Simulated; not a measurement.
# Pr2Cu2Ga7SrSnH, PBE: a self-consistent calculation at fixed positions

Program: an electronic-structure code (development build), plane waves with its own PAW datasets. The cell is a stack of two films. It was generated, and needn't be a real material.

## Input

Lengths are in Å, energies in eV and positions fractional. Keys for the starting density, mixing and convergence are left out.

```yaml
crystal:
  lattice:
    - [4.712783, 0.103771, -0.097681]
    - [0.095952, 4.420893, -0.006921]
    - [-0.287351, -0.02202, 13.780128]
  atoms:
    - { symbol: Pr, position: [0.307491, 0.699055, 0.033799] }
    - { symbol: Pr, position: [0.770101, 0.25652, 0.371484] }
    - { symbol: Cu, position: [0.773671, 0.23094, 0.119661] }
    - { symbol: Cu, position: [0.307244, 0.759138, 0.45026] }
    - { symbol: Ga, position: [0.249921, 0.230405, 0.19611] }
    - { symbol: Ga, position: [0.774908, 0.756063, 0.526226] }
    - { symbol: Ga, position: [0.776722, 0.774747, 0.197921] }
    - { symbol: Ga, position: [0.284083, 0.232447, 0.525441] }
    - { symbol: Ga, position: [0.310859, 0.766667, 0.282479] }
    - { symbol: Ga, position: [0.836145, 0.300344, 0.625665] }
    - { symbol: Sr, position: [0.142028, 0.483771, 0.830207] }
    - { symbol: Sn, position: [0.596185, 0.98112, 0.920592] }
    - { symbol: H, position: [0.087345, 0.985213, 0.715054] }
    - { symbol: Ga, position: [0.711544, 0.970918, 0.735947] }
kpoints:
  mp_grid: { grid: [4, 4, 2], shift: [0.0, 0.5, 0.5] }
magnetization:
  spin_polarized: false
scf:
  occupations: { method: fermi_dirac }
  lower_state_search: "off"
hamiltonian:
  pseudopotentials: { kind: paw }
  xc: pbe
basis:
  ecutwfc: 420
```

## Result

- Free energy: -63184.2166 eV per cell, -4513.1583 eV per atom (its zero depends on the PAW datasets)
- Energy extrapolated to zero smearing: -63183.7323 eV per cell
- Valence electrons: 180
- k-points at the start of the run: 16
- Spin: not polarised

Electrons near each atom are the smooth valence density's integral over a sphere (radii in Å: Pr 1.40, Cu 1.40, Ga 1.40, Sr 1.40, Sn 1.40, H 0.66). The spheres may overlap, only waves up to 11 Å⁻¹ are summed, and the values aren't ionic charges.

| Atom | Electrons |
|---|---|
| Pr 1 | 10.64 |
| Pr 2 | 10.40 |
| Cu 3 | 18.57 |
| Cu 4 | 18.72 |
| Ga 5 | 12.16 |
| Ga 6 | 12.06 |
| Ga 7 | 12.18 |
| Ga 8 | 12.04 |
| Ga 9 | 12.26 |
| Ga 10 | 12.22 |
| Sr 11 | 8.12 |
| Sn 12 | 12.57 |
| H 13 | 0.62 |
| Ga 14 | 12.20 |

Long-wave Fourier components of the smooth valence density, as its integral over the cell times exp(-iG·r), in electrons:

| h k l | d, Å | Re | Im |
|---|---|---|---|
| 0 0 1 | 13.771 | -13.7 | -25.0 |
| 0 0 2 | 6.886 | 7.61 | -15.7 |
| 1 0 0 | 4.706 | -9.40 | 11.7 |
| 0 0 3 | 4.590 | -33.0 | 0.20 |
| 1 0 -1 | 4.511 | 10.2 | 6.78 |
| 0 1 0 | 4.418 | 17.8 | 2.90 |
| 1 0 1 | 4.398 | -17.9 | 14.2 |
| 0 1 -1 | 4.209 | -0.31 | -12.8 |
| 0 1 1 | 4.204 | 9.78 | -5.22 |
| 1 0 -2 | 3.963 | -37.8 | 1.77 |
| 1 0 2 | 3.812 | 17.5 | -27.8 |
| 0 1 -2 | 3.721 | 23.6 | 6.39 |
| 0 1 2 | 3.715 | -33.9 | 10.1 |
| 0 0 4 | 3.443 | 7.86 | 14.8 |

This state isn't known to be the ground state.
